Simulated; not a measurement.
# Ag2O4Al, r2SCAN: a self-consistent calculation at fixed positions

Program: an electronic-structure code (development build), plane waves with its own PAW datasets. The cell is a crystal's, with a point defect. It was generated, and needn't be a real material.

## Input

Lengths are in Å, energies in eV and positions fractional. Keys for the starting density, mixing and convergence are left out.

```yaml
crystal:
  lattice:
    - [4.601891, 2.668697, 0.000595]
    - [-1.518703, 2.642264, 0.013434]
    - [-0.019958, -1.743243, 5.897827]
  atoms:
    - { symbol: Ag, position: [0.007478, 0.000715, 0.002551] }
    - { symbol: Ag, position: [0.544489, 0.49839, 0.992471] }
    - { symbol: O, position: [0.053824, 0.243872, 0.322836] }
    - { symbol: O, position: [0.582544, 0.696842, 0.35401] }
    - { symbol: O, position: [0.435456, 0.358591, 0.682458] }
    - { symbol: O, position: [0.922004, 0.804036, 0.674217] }
    - { symbol: Al, position: [0.256657, 0.683658, 0.479697] }
kpoints:
  mp_grid: { grid: [4, 6, 3], shift: [0.0, 0.5, 0.5] }
magnetization:
  spin_polarized: false
scf:
  occupations: { method: fermi_dirac }
  lower_state_search: "off"
hamiltonian:
  pseudopotentials: { kind: paw }
  xc: r2scan
total_charge: -1
basis:
  ecutwfc: 500
```

## Result

- Free energy: -18007.8016 eV per cell, -2572.5431 eV per atom (its zero depends on the PAW datasets)
- Energy extrapolated to zero smearing: -18007.6901 eV per cell
- Valence electrons: 66
- k-points at the start of the run: 36
- Spin: not polarised

Electrons near each atom are the smooth valence density's integral over a sphere (radii in Å: Ag 1.40, O 0.95, Al 1.40). The spheres may overlap, only waves up to 11 Å⁻¹ are summed, and the values aren't ionic charges.

| Atom | Electrons |
|---|---|
| Ag 1 | 18.51 |
| Ag 2 | 18.42 |
| O 3 | 5.81 |
| O 4 | 5.50 |
| O 5 | 5.76 |
| O 6 | 5.50 |
| Al 7 | 3.09 |

Long-wave Fourier components of the smooth valence density, as its integral over the cell times exp(-iG·r), in electrons:

| h k l | d, Å | Re | Im |
|---|---|---|---|
| 0 0 1 | 5.904 | 20.9 | 0.90 |
| 1 0 0 | 5.261 | 0.75 | 3.56 |
| 1 0 -1 | 4.254 | 1.22 | 5.52 |
| 1 0 1 | 3.667 | 0.89 | 1.01 |
| 0 1 0 | 2.957 | -2.86 | 0.40 |
| 0 0 2 | 2.952 | 15.9 | 1.77 |
| 0 1 -1 | 2.945 | 2.69 | -0.40 |
| 1 0 -2 | 2.755 | 0.19 | 4.59 |
| 2 0 0 | 2.630 | 30.9 | -6.77 |
| 1 1 -1 | 2.617 | 36.2 | -5.46 |
| 1 -1 0 | 2.614 | 32.9 | -1.65 |
| 2 0 -1 | 2.547 | 25.8 | -6.71 |
| 1 1 0 | 2.543 | 20.2 | -3.38 |
| 1 -1 1 | 2.525 | 25.7 | -2.50 |

This state isn't known to be the ground state.
